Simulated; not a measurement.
# Mg8Ca4, LDA: a self-consistent calculation at fixed positions

Program: an electronic-structure code (development build), plane waves with its own PAW datasets. The cell is strained, with displaced atoms. It was generated, and needn't be a real material.

## Input

Lengths are in Å, energies in eV and positions fractional. Keys for the starting density, mixing and convergence are left out.

```yaml
crystal:
  lattice:
    - [3.185676, 5.414181, 0.002557]
    - [-3.157416, 5.397865, -0.029013]
    - [0.051215, -0.024779, 10.305627]
  atoms:
    - { symbol: Mg, position: [0.998205, 0.994414, 0.002941] }
    - { symbol: Mg, position: [0.006596, 0.002594, 0.496845] }
    - { symbol: Mg, position: [0.822351, 0.822798, 0.254259] }
    - { symbol: Mg, position: [0.177881, 0.65213, 0.751148] }
    - { symbol: Mg, position: [0.327066, 0.83037, 0.253661] }
    - { symbol: Mg, position: [0.180906, 0.168371, 0.749236] }
    - { symbol: Mg, position: [0.827259, 0.344309, 0.245617] }
    - { symbol: Mg, position: [0.664784, 0.173673, 0.745311] }
    - { symbol: Ca, position: [0.339183, 0.329983, 0.061911] }
    - { symbol: Ca, position: [0.651756, 0.679073, 0.567998] }
    - { symbol: Ca, position: [0.330927, 0.340859, 0.44162] }
    - { symbol: Ca, position: [0.671009, 0.663424, 0.937467] }
kpoints:
  mp_grid: { grid: [4, 4, 2], shift: [0.5, 0.0, 0.0] }
magnetization:
  spin_polarized: false
scf:
  occupations: { method: methfessel_paxton, width: 0.0664 }
  lower_state_search: "off"
hamiltonian:
  pseudopotentials: { kind: paw }
  xc: lda
basis:
  ecutwfc: 420
```

## Result

- Free energy: -22304.3286 eV per cell, -1858.6940 eV per atom (its zero depends on the PAW datasets)
- Energy extrapolated to zero smearing: -22304.3289 eV per cell
- Valence electrons: 120
- k-points at the start of the run: 16
- Spin: not polarised

Electrons near each atom are the smooth valence density's integral over a sphere (radii in Å: Mg 1.40, Ca 1.40). The spheres may overlap, only waves up to 11 Å⁻¹ are summed, and the values aren't ionic charges.

| Atom | Electrons |
|---|---|
| Mg 1 | 8.85 |
| Mg 2 | 8.86 |
| Mg 3 | 8.86 |
| Mg 4 | 8.87 |
| Mg 5 | 8.88 |
| Mg 6 | 8.87 |
| Mg 7 | 8.86 |
| Mg 8 | 8.87 |
| Ca 9 | 8.35 |
| Ca 10 | 8.36 |
| Ca 11 | 8.36 |
| Ca 12 | 8.36 |

Long-wave Fourier components of the smooth valence density, as its integral over the cell times exp(-iG·r), in electrons:

| h k l | d, Å | Re | Im |
|---|---|---|---|
| 0 0 1 | 10.305 | -0.42 | 0.20 |
| 1 0 0 | 5.483 | 7.79 | -0.90 |
| 0 1 0 | 5.458 | 8.25 | 0.50 |
| 1 1 0 | 5.406 | 9.21 | -0.05 |
| 0 0 2 | 5.153 | -12.6 | -0.68 |
| 1 0 1 | 4.853 | 6.34 | -0.29 |
| 0 1 -1 | 4.846 | -6.61 | 0.01 |
| 1 0 -1 | 4.829 | -5.08 | 2.63 |
| 0 1 1 | 4.802 | 5.19 | -0.51 |
| 1 1 -1 | 4.797 | 5.30 | 0.93 |
| 1 1 1 | 4.778 | -5.68 | -0.10 |
| 0 1 -2 | 3.768 | 2.14 | -0.09 |
| 1 0 2 | 3.767 | 0.60 | 0.60 |
| 1 0 -2 | 3.744 | -0.72 | -1.51 |

This state isn't known to be the ground state.
